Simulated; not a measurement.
# La2Zn4, PBEsol: a self-consistent calculation at fixed positions

Program: an electronic-structure code (development build), plane waves with its own PAW datasets. The cell is a known structure type with other elements put in, at an estimated volume. It was generated, and needn't be a real material.

## Input

Lengths are in Å, energies in eV and positions fractional. Keys for the starting density, mixing and convergence are left out.

```yaml
crystal:
  lattice:
    - [0.0, 3.947823, 3.947823]
    - [3.947823, 0.0, 3.947823]
    - [3.947823, 3.947823, 0.0]
  atoms:
    - { symbol: La, position: [0.0, 0.0, 0.0] }
    - { symbol: La, position: [0.25, 0.25, 0.25] }
    - { symbol: Zn, position: [0.625, 0.625, 0.625] }
    - { symbol: Zn, position: [0.125, 0.625, 0.625] }
    - { symbol: Zn, position: [0.625, 0.625, 0.125] }
    - { symbol: Zn, position: [0.625, 0.125, 0.625] }
kpoints:
  mp_grid: { grid: [4, 4, 4], shift: [0.0, 0.0, 0.0] }
magnetization:
  spin_polarized: false
scf:
  occupations: { method: gaussian, width: 0.0788 }
  lower_state_search: "off"
hamiltonian:
  pseudopotentials: { kind: paw }
  xc: pbesol
basis:
  ecutwfc: 420
```

## Result

- Free energy: -25447.9937 eV per cell, -4241.3323 eV per atom (its zero depends on the PAW datasets)
- Energy extrapolated to zero smearing: -25447.9806 eV per cell
- Valence electrons: 70
- k-points at the start of the run: 8
- Spin: not polarised

Electrons near each atom are the smooth valence density's integral over a sphere (radii in Å: La 1.40, Zn 1.40). The spheres may overlap, only waves up to 11 Å⁻¹ are summed, and the values aren't ionic charges.

| Atom | Electrons |
|---|---|
| La 1 | 8.32 |
| La 2 | 8.32 |
| Zn 3 | 11.25 |
| Zn 4 | 11.25 |
| Zn 5 | 11.25 |
| Zn 6 | 11.25 |

Long-wave Fourier components of the smooth valence density, as the integral over the cell of the density times exp(-iG·r), in electrons:

| h k l | d, Å | Re | Im |
|---|---|---|---|
| 0 1 0 | 4.559 | -7.52 | 7.52 |
| 1 0 0 | 4.559 | -7.52 | 7.52 |
| 1 1 1 | 4.559 | -7.52 | -7.52 |
| 0 0 1 | 4.559 | -7.52 | 7.52 |
| 1 2 1 | 2.792 | 6.86 | 0.00 |
| 2 1 1 | 2.792 | 6.86 | 0.00 |
| 0 1 -1 | 2.792 | 6.86 | 0.00 |
| 1 0 -1 | 2.792 | 6.86 | 0.00 |
| 1 1 2 | 2.792 | 6.86 | 0.00 |
| 1 -1 0 | 2.792 | 6.86 | 0.00 |
| 0 1 2 | 2.381 | 12.7 | 12.7 |
| 0 2 1 | 2.381 | 12.7 | 12.7 |
| 1 0 2 | 2.381 | 12.7 | 12.7 |
| 1 2 2 | 2.381 | 12.7 | -12.7 |

This state isn't known to be the ground state.
